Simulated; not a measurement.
# TmN, PBE: a self-consistent calculation at fixed positions

Program: an electronic-structure code (development build), plane waves with its own PAW datasets. The cell is strained, with displaced atoms. It was generated, and needn't be a real material.

## Input

Lengths are in Å, energies in eV and positions fractional. Keys for the starting density, mixing and convergence are left out.

```yaml
crystal:
  lattice:
    - [0.055135, 2.346003, 2.359164]
    - [2.477213, -0.015305, 2.429604]
    - [2.455571, 2.394802, 0.006337]
  atoms:
    - { symbol: Tm, position: [0.026095, 0.983738, 0.961872] }
    - { symbol: "N", position: [0.505251, 0.543762, 0.498087] }
kpoints:
  mp_grid: { grid: [7, 6, 6], shift: [0.0, 0.0, 0.0] }
magnetization:
  spin_polarized: false
scf:
  occupations: { method: fermi_dirac }
  lower_state_search: "off"
hamiltonian:
  pseudopotentials: { kind: paw }
  xc: pbe
basis:
  ecutwfc: 420
```

## Result

- Free energy: -13297.7726 eV per cell, -6648.8863 eV per atom (its zero depends on the PAW datasets)
- Energy extrapolated to zero smearing: -13297.6155 eV per cell
- Valence electrons: 28
- k-points at the start of the run: 128
- Spin: not polarised

Electrons near each atom are the smooth valence density's integral over a sphere (radii in Å: Tm 1.40, N 1.02). The spheres may overlap, only waves up to 11 Å⁻¹ are summed, and the values aren't ionic charges.

| Atom | Electrons |
|---|---|
| Tm 1 | 21.10 |
| N 2 | 4.85 |

Long-wave Fourier components of the smooth valence density, as its integral over the cell times exp(-iG·r), in electrons:

| h k l | d, Å | Re | Im |
|---|---|---|---|
| 0 1 0 | 2.815 | 11.9 | 2.45 |
| 1 1 1 | 2.790 | 11.7 | 3.63 |
| 0 0 1 | 2.782 | 11.3 | 3.53 |
| 1 0 0 | 2.707 | 11.4 | -2.31 |
| 0 1 1 | 2.438 | 15.6 | 3.82 |
| 1 1 0 | 2.390 | 16.1 | -1.69 |
| 1 0 1 | 2.377 | 16.1 | 0.95 |
| 1 2 1 | 1.734 | 10.7 | 1.89 |
| 1 1 2 | 1.714 | 10.2 | 3.51 |
| 0 1 -1 | 1.709 | 10.9 | -1.73 |
| 1 -1 0 | 1.690 | 10.5 | -2.16 |
| 1 0 -1 | 1.680 | 10.1 | -3.76 |
| 2 1 1 | 1.663 | 10.6 | -0.31 |
| 1 2 2 | 1.479 | 6.09 | 4.45 |

This state isn't known to be the ground state.
